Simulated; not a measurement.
# Y2S2, a composed functional: a self-consistent calculation at fixed positions

Program: an electronic-structure code (development build), plane waves with its own PAW datasets. The cell is a known structure type with other elements put in, at an estimated volume. It was generated, and needn't be a real material.

## Input

Lengths are in Å, energies in eV and positions fractional. Keys for the starting density, mixing and convergence are left out.

```yaml
crystal:
  lattice:
    - [3.821302, 0.0, 0.0]
    - [0.0, 3.821302, 0.0]
    - [0.0, 0.0, 6.79223]
  atoms:
    - { symbol: "Y", position: [0.0, 0.5, 0.19] }
    - { symbol: "Y", position: [0.5, 0.0, 0.81] }
    - { symbol: S, position: [0.0, 0.5, 0.69] }
    - { symbol: S, position: [0.5, 0.0, 0.31] }
kpoints:
  mp_grid: { grid: [5, 5, 3], shift: [0.5, 0.5, 0.0] }
magnetization:
  spin_polarized: false
scf:
  occupations: { method: fermi_dirac, width: 0.0352 }
  lower_state_search: "off"
hamiltonian:
  pseudopotentials: { kind: paw }
  xc: { exchange: { rpbe: 0.83, b88: 0.17 }, correlation: pbe }
basis:
  ecutwfc: 420
```

## Result

- Free energy: -9530.9624 eV per cell, -2382.7406 eV per atom (its zero depends on the PAW datasets)
- Energy extrapolated to zero smearing: -9530.9522 eV per cell
- Valence electrons: 34
- k-points at the start of the run: 12
- Spin: not polarised

Electrons near each atom are the smooth valence density's integral over a sphere (radii in Å: Y 1.40, S 1.32). The spheres may overlap, only waves up to 11 Å⁻¹ are summed, and the values aren't ionic charges.

| Atom | Electrons |
|---|---|
| Y 1 | 8.82 |
| Y 2 | 8.82 |
| S 3 | 5.34 |
| S 4 | 5.34 |

Long-wave Fourier components of the smooth valence density, as the integral over the cell of the density times exp(-iG·r), in electrons:

| h k l | d, Å | Re | Im |
|---|---|---|---|
| 0 0 1 | 6.792 | 3.00 | 0.00 |
| 0 0 2 | 3.396 | -13.4 | 0.00 |
| 0 1 1 | 3.330 | 0.00 | 4.99 |
| 0 1 -1 | 3.330 | 0.00 | -4.99 |
| 1 0 1 | 3.330 | 0.00 | -4.99 |
| 1 0 -1 | 3.330 | 0.00 | 4.99 |
| 1 1 0 | 2.702 | -13.3 | 0.00 |
| 1 -1 0 | 2.702 | -13.3 | 0.00 |
| 0 1 2 | 2.538 | 0.00 | 8.37 |
| 0 1 -2 | 2.538 | 0.00 | -8.37 |
| 1 0 2 | 2.538 | 0.00 | -8.37 |
| 1 0 -2 | 2.538 | 0.00 | 8.37 |
| 1 1 1 | 2.511 | -1.75 | 0.00 |
| 1 1 -1 | 2.511 | -1.75 | 0.00 |

This state isn't known to be the ground state.
